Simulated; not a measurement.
# CH3, PBE: a self-consistent calculation at fixed positions

Program: an electronic-structure code (development build), plane waves with its own PAW datasets. The system is an isolated atom, molecule or cluster in a periodic box.

## Input

Lengths are in Å, energies in eV and positions fractional. Keys for the starting density, mixing and convergence are left out.

```yaml
crystal:
  lattice:
    - [8.799706, 0.0, 0.0]
    - [0.0, 9.863333, 0.0]
    - [0.0, 0.0, 8.837556]
  atoms:
    - { symbol: C, position: [0.54690079, 0.490864068, 0.498635564], spin: 1.0 }
    - { symbol: H, position: [0.444305272, 0.491483144, 0.573545948] }
    - { symbol: H, position: [0.530535907, 0.411650165, 0.426454052] }
    - { symbol: H, position: [0.555694728, 0.588349835, 0.440657861] }
kpoints:
  mp_grid: { grid: [1, 1, 1], shift: [0.0, 0.0, 0.0] }
magnetization:
  spin_polarized: true
scf:
  occupations: { method: fermi_dirac }
hamiltonian:
  pseudopotentials: { kind: paw }
  xc: pbe
basis:
  ecutwfc: 420
```

## Result

- Free energy: -296.8863 eV per cell, -74.2216 eV per atom (its zero depends on the PAW datasets)
- Energy extrapolated to zero smearing: -296.8863 eV per cell
- Valence electrons: 7
- k-points at the start of the run: 1
- Spin: collinear
- Total spin moment of the cell: about 1.0 μB

Electrons near each atom are the smooth valence density's integral over a sphere (radii in Å: C 1.06, H 0.66). The spheres may overlap, only waves up to 11 Å⁻¹ are summed, and the values aren't ionic charges. The spin moments are the program's own, from other spheres that don't overlap.

| Atom | Electrons | Spin moment, μB |
|---|---|---|
| C 1 | 4.22 | 0.15 |
| H 2 | 0.84 | 0.00 |
| H 3 | 0.96 | 0.00 |
| H 4 | 0.86 | 0.00 |

Long-wave Fourier components of the smooth valence density, as its integral over the cell times exp(-iG·r), in electrons:

| h k l | d, Å | Re | Im |
|---|---|---|---|
| 0 1 0 | 9.863 | -6.40 | -0.28 |
| 0 0 1 | 8.838 | -6.34 | -0.34 |
| 1 0 0 | 8.800 | -6.28 | 1.32 |
| 0 1 1 | 6.582 | 5.78 | 0.47 |
| 0 1 -1 | 6.582 | 5.82 | 0.00 |
| 1 1 0 | 6.566 | 5.73 | -0.92 |
| 1 -1 0 | 6.566 | 5.75 | -1.45 |
| 1 0 1 | 6.236 | 5.99 | -0.91 |
| 1 0 -1 | 6.236 | 5.39 | -1.54 |
| 1 1 1 | 5.271 | -5.44 | 0.66 |
| 1 1 -1 | 5.271 | -4.96 | 1.09 |
| 1 -1 1 | 5.271 | -5.52 | 1.10 |
| 1 -1 -1 | 5.271 | -4.93 | 1.56 |
| 0 2 0 | 4.932 | 4.89 | 0.47 |

This state isn't known to be the ground state.
